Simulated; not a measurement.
# Tm3Pd6Si6, r2SCAN: a self-consistent calculation at fixed positions

Program: an electronic-structure code (development build), plane waves with its own PAW datasets. The cell is a slab in vacuum. It was generated, and needn't be a real material.

## Input

Lengths are in Å, energies in eV and positions fractional. Keys for the starting density, mixing and convergence are left out.

```yaml
crystal:
  lattice:
    - [4.112785, 0.0, 0.0]
    - [2.058113, 5.383042, 0.0]
    - [0.0, 0.0, 27.56829035]
  atoms:
    - { symbol: Tm, position: [0.911092, 0.158894, 0.36316047] }
    - { symbol: Tm, position: [0.788563, 0.430803, 0.49515469] }
    - { symbol: Tm, position: [0.619126, 0.755038, 0.6526362] }
    - { symbol: Pd, position: [0.164216, 0.602315, 0.33166194] }
    - { symbol: Pd, position: [0.032642, 0.872387, 0.46838331] }
    - { symbol: Pd, position: [0.891283, 0.163974, 0.60517996] }
    - { symbol: Pd, position: [0.643039, 0.741683, 0.40173056] }
    - { symbol: Pd, position: [0.523808, 0.986237, 0.53618211] }
    - { symbol: Pd, position: [0.322051, 0.312112, 0.67633957] }
    - { symbol: Si, position: [0.246099, 0.492259, 0.4159141] }
    - { symbol: Si, position: [0.100722, 0.80783, 0.55753132] }
    - { symbol: Si, position: [0.927289, 0.109368, 0.69167475] }
    - { symbol: Si, position: [0.604895, 0.778247, 0.30832525] }
    - { symbol: Si, position: [0.419781, 0.07589, 0.44741472] }
    - { symbol: Si, position: [0.295602, 0.374299, 0.58082688] }
kpoints:
  mp_grid: { grid: [5, 4, 1], shift: [0.5, 0.0, 0.0] }
magnetization:
  spin_polarized: false
scf:
  occupations: { method: fermi_dirac }
  lower_state_search: standard
hamiltonian:
  pseudopotentials: { kind: paw }
  xc: r2scan
efield:
  axis: 3
  dipole_correction: true
basis:
  ecutwfc: 500
```

## Result

- Free energy: -84522.7636 eV per cell, -5634.8509 eV per atom (its zero depends on the PAW datasets)
- Energy extrapolated to zero smearing: -84522.2325 eV per cell
- Valence electrons: 201
- k-points at the start of the run: 11
- Spin: not polarised

Electrons near each atom are the smooth valence density's integral over a sphere (radii in Å: Tm 1.40, Pd 1.40, Si 1.40). The spheres may overlap, only waves up to 11 Å⁻¹ are summed, and the values aren't ionic charges.

| Atom | Electrons |
|---|---|
| Tm 1 | 20.76 |
| Tm 2 | 20.84 |
| Tm 3 | 20.75 |
| Pd 4 | 17.53 |
| Pd 5 | 17.67 |
| Pd 6 | 17.65 |
| Pd 7 | 17.71 |
| Pd 8 | 17.68 |
| Pd 9 | 17.44 |
| Si 10 | 3.72 |
| Si 11 | 3.80 |
| Si 12 | 3.42 |
| Si 13 | 3.30 |
| Si 14 | 3.96 |
| Si 15 | 3.55 |

Long-wave Fourier components of the smooth valence density, as its integral over the cell times exp(-iG·r), in electrons:

| h k l | d, Å | Re | Im |
|---|---|---|---|
| 0 0 1 | 27.568 | -148 | 2.29 |
| 0 0 2 | 13.784 | 38.0 | 1.99 |
| 0 0 3 | 9.189 | 38.3 | -9.90 |
| 0 0 4 | 6.892 | -34.4 | 12.0 |
| 0 0 5 | 5.514 | -17.1 | -4.31 |
| 0 1 0 | 5.383 | 9.82 | 4.54 |
| 0 1 1 | 5.283 | 2.54 | 2.34 |
| 0 1 -1 | 5.283 | -26.5 | -11.1 |
| 0 1 2 | 5.014 | -2.73 | -5.25 |
| 0 1 -2 | 5.014 | 30.5 | 12.5 |
| 0 1 3 | 4.645 | 3.42 | 4.95 |
| 0 1 -3 | 4.645 | -18.4 | -9.37 |
| 0 0 6 | 4.595 | 53.5 | -6.28 |
| 0 1 4 | 4.242 | -18.6 | -4.94 |

This state isn't known to be the ground state.
